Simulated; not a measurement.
# Ga2Cu, r2SCAN: a self-consistent calculation at fixed positions

Program: an electronic-structure code (development build), plane waves with its own PAW datasets. The cell is strained, with displaced atoms. It was generated, and needn't be a real material.

## Input

Lengths are in Å, energies in eV and positions fractional. Keys for the starting density, mixing and convergence are left out.

```yaml
crystal:
  lattice:
    - [2.845819, -0.001195, 0.005385]
    - [-0.001195, 2.852718, 0.003846]
    - [0.011111, 0.007935, 5.874062]
  atoms:
    - { symbol: Ga, position: [0.500742, 0.473106, 0.299842] }
    - { symbol: Ga, position: [0.455349, 0.421869, 0.697518] }
    - { symbol: Cu, position: [0.064942, 0.990026, 0.045232] }
kpoints:
  mp_grid: { grid: [6, 6, 3], shift: [0.0, 0.0, 0.5] }
magnetization:
  spin_polarized: false
scf:
  occupations: { method: cold, width: 0.0139 }
  lower_state_search: "off"
hamiltonian:
  pseudopotentials: { kind: paw }
  xc: r2scan
basis:
  ecutwfc: 500
```

## Result

- Free energy: -14211.6013 eV per cell, -4737.2004 eV per atom (its zero depends on the PAW datasets)
- Energy extrapolated to zero smearing: -14211.6013 eV per cell
- Valence electrons: 45
- k-points at the start of the run: 56
- Spin: not polarised

Electrons near each atom are the smooth valence density's integral over a sphere (radii in Å: Ga 1.40, Cu 1.40). The spheres may overlap, only waves up to 11 Å⁻¹ are summed, and the values aren't ionic charges.

| Atom | Electrons |
|---|---|
| Ga 1 | 12.21 |
| Ga 2 | 11.96 |
| Cu 3 | 18.59 |

Long-wave Fourier components of the smooth valence density, as its integral over the cell times exp(-iG·r), in electrons:

| h k l | d, Å | Re | Im |
|---|---|---|---|
| 0 0 1 | 5.874 | 9.52 | -5.00 |
| 0 0 2 | 2.937 | -2.15 | -8.02 |
| 0 1 0 | 2.853 | -2.28 | -4.77 |
| 1 0 0 | 2.846 | -4.25 | -8.08 |
| 0 1 1 | 2.569 | 20.4 | -0.42 |
| 1 0 1 | 2.565 | 17.7 | -7.53 |
| 0 1 -1 | 2.563 | 15.2 | 5.40 |
| 1 0 -1 | 2.557 | 16.3 | -1.30 |
| 0 1 2 | 2.049 | 19.3 | -2.30 |
| 1 0 2 | 2.048 | 16.2 | -8.03 |
| 0 1 -2 | 2.044 | 21.1 | 10.6 |
| 1 0 -2 | 2.040 | 23.5 | 3.35 |
| 1 -1 0 | 2.016 | 23.9 | -7.85 |
| 1 1 0 | 2.014 | 22.6 | 2.14 |

This state isn't known to be the ground state.
